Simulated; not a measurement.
# Pd2O2, r2SCAN: a self-consistent calculation at fixed positions

Program: an electronic-structure code (development build), plane waves with its own PAW datasets. The cell is strained, with displaced atoms. It was generated, and needn't be a real material.

## Input

Lengths are in Å, energies in eV and positions fractional. Keys for the starting density, mixing and convergence are left out.

```yaml
crystal:
  lattice:
    - [6.046986, 0.004557, -0.016169]
    - [0.002278, 3.034234, -0.012742]
    - [-0.014013, -0.022086, 5.282641]
  atoms:
    - { symbol: Pd, position: [0.983856, 0.130658, 0.988117] }
    - { symbol: Pd, position: [0.516498, 0.049363, 0.997575] }
    - { symbol: O, position: [0.273309, 0.564409, 0.511797] }
    - { symbol: O, position: [0.749614, 0.458257, 0.477208] }
kpoints:
  mp_grid: { grid: [3, 6, 4], shift: [0.5, 0.5, 0.0] }
magnetization:
  spin_polarized: false
scf:
  occupations: { method: methfessel_paxton, width: 0.1882 }
  lower_state_search: "off"
hamiltonian:
  pseudopotentials: { kind: paw }
  xc: r2scan
basis:
  ecutwfc: 500
```

## Result

- Free energy: -15093.0221 eV per cell, -3773.2555 eV per atom (its zero depends on the PAW datasets)
- Energy extrapolated to zero smearing: -15093.0227 eV per cell
- Valence electrons: 48
- k-points at the start of the run: 36
- Spin: not polarised

Electrons near each atom are the smooth valence density's integral over a sphere (radii in Å: Pd 1.40, O 0.95). The spheres may overlap, only waves up to 11 Å⁻¹ are summed, and the values aren't ionic charges.

| Atom | Electrons |
|---|---|
| Pd 1 | 16.72 |
| Pd 2 | 16.71 |
| O 3 | 5.11 |
| O 4 | 5.11 |

Long-wave Fourier components of the smooth valence density, as the integral over the cell of the density times exp(-iG·r), in electrons:

| h k l | d, Å | Re | Im |
|---|---|---|---|
| 1 0 0 | 6.047 | -0.83 | 3.34 |
| 0 0 1 | 5.282 | 19.7 | 1.00 |
| 1 0 -1 | 3.989 | -0.24 | 2.10 |
| 1 0 1 | 3.968 | 1.66 | 3.60 |
| 0 1 0 | 3.034 | 10.9 | -11.5 |
| 2 0 0 | 3.023 | 14.3 | 1.19 |
| 1 1 0 | 2.713 | 1.41 | -3.14 |
| 1 -1 0 | 2.710 | -6.05 | 6.34 |
| 0 0 2 | 2.641 | 28.4 | 2.42 |
| 0 1 -1 | 2.641 | 23.9 | -12.3 |
| 2 0 -1 | 2.630 | 28.0 | -2.32 |
| 0 1 1 | 2.622 | 24.5 | -10.3 |
| 2 0 1 | 2.618 | 27.5 | 0.04 |
| 1 0 -2 | 2.425 | 1.09 | 0.74 |

This state isn't known to be the ground state.
